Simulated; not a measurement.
# ZnWO6Sr2, PBE: a self-consistent calculation at fixed positions

Program: an electronic-structure code (development build), plane waves with its own PAW datasets. The cell is a slab in vacuum. It was generated, and needn't be a real material.

## Input

Lengths are in Å, energies in eV and positions fractional. Keys for the starting density, mixing and convergence are left out.

```yaml
crystal:
  lattice:
    - [5.342829, 0.0, 0.0]
    - [2.848927, -4.831888, 0.0]
    - [0.0, 0.0, 18.79026353]
  atoms:
    - { symbol: Zn, position: [0.623584, 0.650836, 0.47058671] }
    - { symbol: W, position: [0.278431, 0.299311, 0.59164049] }
    - { symbol: O, position: [0.356888, 0.747039, 0.41955489] }
    - { symbol: O, position: [0.73392, 0.361337, 0.41772802] }
    - { symbol: O, position: [0.887925, 0.508576, 0.52439725] }
    - { symbol: O, position: [0.440201, 0.985376, 0.51984725] }
    - { symbol: O, position: [0.467951, 0.492496, 0.52881116] }
    - { symbol: O, position: [0.777573, 0.80284, 0.41958928] }
    - { symbol: Sr, position: [0.286846, 0.284896, 0.40835952] }
    - { symbol: Sr, position: [0.934115, 0.98838, 0.52967814] }
kpoints:
  mp_grid: { grid: [4, 4, 1], shift: [0.0, 0.0, 0.0] }
magnetization:
  spin_polarized: false
scf:
  occupations: { method: fermi_dirac }
hamiltonian:
  pseudopotentials: { kind: paw }
  xc: pbe
basis:
  ecutwfc: 420
efield:
  axis: 3
  dipole_correction: true
```

## Result

- Free energy: -24184.8169 eV per cell, -2418.4817 eV per atom (its zero depends on the PAW datasets)
- Energy extrapolated to zero smearing: -24184.6368 eV per cell
- Valence electrons: 82
- k-points at the start of the run: 10
- Spin: not polarised

Electrons near each atom are the smooth valence density's integral over a sphere (radii in Å: Zn 1.40, W 1.40, O 0.95, Sr 1.40). The spheres may overlap, only waves up to 11 Å⁻¹ are summed, and the values aren't ionic charges.

| Atom | Electrons |
|---|---|
| Zn 1 | 15.81 |
| W 2 | 12.11 |
| O 3 | 5.69 |
| O 4 | 5.58 |
| O 5 | 5.77 |
| O 6 | 5.67 |
| O 7 | 5.58 |
| O 8 | 5.60 |
| Sr 9 | 8.00 |
| Sr 10 | 8.06 |

Long-wave Fourier components of the smooth valence density, as its integral over the cell times exp(-iG·r), in electrons:

| h k l | d, Å | Re | Im |
|---|---|---|---|
| 0 0 1 | 18.790 | -74.2 | -4.25 |
| 0 0 2 | 9.395 | 53.9 | 7.18 |
| 0 0 3 | 6.263 | -28.8 | -7.56 |
| 0 1 0 | 4.832 | -10.8 | -1.05 |
| 1 1 0 | 4.748 | -10.6 | -6.88 |
| 0 0 4 | 4.698 | 6.80 | 4.82 |
| 0 1 1 | 4.680 | 16.0 | 0.40 |
| 0 1 -1 | 4.680 | 3.45 | -1.95 |
| 1 1 1 | 4.603 | 3.99 | 4.89 |
| 1 1 -1 | 4.603 | 13.2 | 10.1 |
| 1 0 0 | 4.602 | -13.4 | 0.21 |
| 1 0 1 | 4.470 | 18.0 | 0.80 |
| 1 0 -1 | 4.470 | 6.48 | -4.47 |
| 0 1 2 | 4.297 | -17.5 | 2.95 |

This state isn't known to be the ground state.
